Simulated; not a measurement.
# Ni4Si2O8, PBE +U: a self-consistent calculation at fixed positions

Program: an electronic-structure code (development build), plane waves with its own PAW datasets. The cell matches entry 9005832 of the Crystallography Open Database, at 1.004 times its volume per atom.

## Input

Lengths are in Å, energies in eV and positions fractional. Keys for the starting density, mixing and convergence are left out.

```yaml
crystal:
  lattice:
    - [0.0, 4.02324238, 4.02324238]
    - [4.02324238, 0.0, 4.02324238]
    - [4.02324238, 4.02324238, 0.0]
  atoms:
    - { symbol: Ni, position: [0.625, 0.625, 0.625] }
    - { symbol: Ni, position: [0.125, 0.625, 0.625] }
    - { symbol: Ni, position: [0.625, 0.625, 0.125] }
    - { symbol: Ni, position: [0.625, 0.125, 0.625] }
    - { symbol: Si, position: [0.0, 0.0, 0.0] }
    - { symbol: Si, position: [0.25, 0.25, 0.25] }
    - { symbol: O, position: [0.3686, 0.3686, 0.3686] }
    - { symbol: O, position: [0.3558, 0.8814, 0.8814] }
    - { symbol: O, position: [0.3686, 0.3686, 0.8942] }
    - { symbol: O, position: [0.8814, 0.3558, 0.8814] }
    - { symbol: O, position: [0.8942, 0.3686, 0.3686] }
    - { symbol: O, position: [0.8814, 0.8814, 0.8814] }
    - { symbol: O, position: [0.3686, 0.8942, 0.3686] }
    - { symbol: O, position: [0.8814, 0.8814, 0.3558] }
kpoints:
  mp_grid: { grid: [4, 4, 4], shift: [0.0, 0.0, 0.0] }
magnetization:
  spin_polarized: true
scf:
  occupations: { method: methfessel_paxton, width: 0.025 }
hamiltonian:
  pseudopotentials: { kind: paw }
  xc: pbe
  hubbard: { projectors: atomic, sites: [{ species: Ni, l: d, u_eff: 1.77 }] }
basis:
  ecutwfc: 420
```

## Result

- Free energy: -29169.5477 eV per cell, -2083.5391 eV per atom (its zero depends on the PAW datasets)
- Energy extrapolated to zero smearing: -29169.5477 eV per cell
- Valence electrons: 128
- k-points at the start of the run: 36 (the crystal's symmetry wasn't imposed)
- Spin: collinear
- Total spin moment of the cell: about -8.0 μB

Electrons near each atom are the smooth valence density's integral over a sphere (radii in Å: Ni 1.38, Si 1.40, O 0.95). The spheres may overlap, only waves up to 11 Å⁻¹ are summed, and the values aren't ionic charges. The spin moments are the program's own, from other spheres that don't overlap.

| Atom | Electrons | Spin moment, μB |
|---|---|---|
| Ni 1 | 17.69 | -1.60 |
| Ni 2 | 17.69 | -1.60 |
| Ni 3 | 17.69 | -1.60 |
| Ni 4 | 17.69 | -1.60 |
| Si 5 | 6.76 | -0.01 |
| Si 6 | 6.76 | -0.01 |
| O 7 | 5.86 | -0.14 |
| O 8 | 5.86 | -0.14 |
| O 9 | 5.86 | -0.14 |
| O 10 | 5.86 | -0.14 |
| O 11 | 5.86 | -0.14 |
| O 12 | 5.86 | -0.14 |
| O 13 | 5.86 | -0.14 |
| O 14 | 5.86 | -0.14 |

Long-wave Fourier components of the smooth valence density, as its integral over the cell times exp(-iG·r), in electrons:

| h k l | d, Å | Re | Im |
|---|---|---|---|
| 0 0 1 | 4.646 | -18.2 | 18.2 |
| 0 1 0 | 4.646 | -18.2 | 18.2 |
| 1 0 0 | 4.646 | -18.2 | 18.2 |
| 1 1 1 | 4.646 | -18.2 | -18.2 |
| 0 1 -1 | 2.845 | 1.71 | 0.00 |
| 1 0 -1 | 2.845 | 1.71 | 0.00 |
| 1 1 2 | 2.845 | 1.71 | 0.00 |
| 1 -1 0 | 2.845 | 1.71 | 0.00 |
| 1 2 1 | 2.845 | 1.71 | 0.00 |
| 2 1 1 | 2.845 | 1.71 | 0.00 |
| 0 1 2 | 2.426 | 17.9 | 17.9 |
| 0 2 1 | 2.426 | 17.9 | 17.9 |
| 1 0 2 | 2.426 | 17.9 | 17.9 |
| 1 1 -1 | 2.426 | 17.9 | -17.9 |

This state isn't known to be the ground state.
